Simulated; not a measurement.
# Ru2Er2Zn2Te6, a composed functional +U: a self-consistent calculation at fixed positions

Program: an electronic-structure code (development build), plane waves with its own PAW datasets. The cell is a known structure type with other elements put in, then strained and with its atoms displaced. It was generated, and needn't be a real material.

## Input

Lengths are in Å, energies in eV and positions fractional. Keys for the starting density, mixing and convergence are left out.

```yaml
crystal:
  lattice:
    - [4.132708, -0.007354, 0.021512]
    - [2.080442, -8.09, -0.002377]
    - [-0.056904, -0.018134, -10.927798]
  atoms:
    - { symbol: Ru, position: [0.720216, 0.518381, 0.749202] }
    - { symbol: Ru, position: [0.217759, 0.487477, 0.251877] }
    - { symbol: Er, position: [0.047404, 0.011987, 0.990068] }
    - { symbol: Er, position: [0.99724, 0.008061, 0.497623] }
    - { symbol: Zn, position: [0.468195, 0.044916, 0.747475] }
    - { symbol: Zn, position: [0.528374, 0.906026, 0.248345] }
    - { symbol: Te, position: [0.392195, 0.21488, 0.918178] }
    - { symbol: Te, position: [0.572229, 0.768216, 0.433375] }
    - { symbol: Te, position: [0.6822, 0.744474, 0.04985] }
    - { symbol: Te, position: [0.3988, 0.215044, 0.542767] }
    - { symbol: Te, position: [0.012143, 0.877337, 0.726246] }
    - { symbol: Te, position: [0.970637, 0.115262, 0.264701] }
kpoints:
  mp_grid: { grid: [5, 3, 2], shift: [0.0, 0.5, 0.5] }
magnetization:
  spin_polarized: false
scf:
  occupations: { method: fermi_dirac }
hamiltonian:
  pseudopotentials: { kind: paw }
  xc: { exchange: r2scan, correlation: pbe }
  hubbard:
    projectors: all-electron-ortho-atomic
    sites: [{ species: Er, l: f, u_eff: 6.25 }]
basis:
  ecutwfc: 500
```

## Result

- Free energy: -84576.9610 eV per cell, -7048.0801 eV per atom (its zero depends on the PAW datasets)
- Energy extrapolated to zero smearing: -84576.7627 eV per cell
- Valence electrons: 196
- k-points at the start of the run: 15
- Spin: not polarised

Electrons near each atom are the smooth valence density's integral over a sphere (radii in Å: Ru 1.40, Er 1.40, Zn 1.40, Te 1.40). The spheres may overlap, only waves up to 11 Å⁻¹ are summed, and the values aren't ionic charges.

| Atom | Electrons |
|---|---|
| Ru 1 | 14.39 |
| Ru 2 | 14.38 |
| Er 3 | 20.21 |
| Er 4 | 20.44 |
| Zn 5 | 11.77 |
| Zn 6 | 11.58 |
| Te 7 | 14.39 |
| Te 8 | 14.27 |
| Te 9 | 14.14 |
| Te 10 | 14.30 |
| Te 11 | 14.38 |
| Te 12 | 14.28 |

Eigenvalues of the Hubbard occupation matrices (for one spin):

- Er 3 4f: 0.00 0.95 0.98 0.99 1.00 1.00 1.00
- Er 4 4f: 0.00 0.93 0.96 0.98 1.00 1.00 1.00

Long-wave Fourier components of the smooth valence density, as its integral over the cell times exp(-iG·r), in electrons:

| h k l | d, Å | Re | Im |
|---|---|---|---|
| 0 0 1 | 10.927 | -4.90 | 1.54 |
| 0 1 0 | 8.086 | 60.8 | 2.18 |
| 0 1 1 | 6.510 | 3.32 | 4.65 |
| 0 1 -1 | 6.490 | -12.5 | -2.76 |
| 0 0 2 | 5.464 | 2.17 | 7.79 |
| 0 1 2 | 4.534 | 35.7 | -0.60 |
| 0 1 -2 | 4.520 | 22.6 | -7.50 |
| 0 2 0 | 4.043 | 26.6 | -9.54 |
| 1 1 0 | 4.007 | -3.56 | -8.88 |
| 1 0 0 | 4.000 | 4.09 | -2.19 |
| 0 2 1 | 3.796 | 0.10 | 0.21 |
| 0 2 -1 | 3.788 | -0.79 | -8.05 |
| 1 1 -1 | 3.774 | -1.21 | -5.16 |
| 1 0 -1 | 3.770 | 7.65 | 5.19 |

This state isn't known to be the ground state.
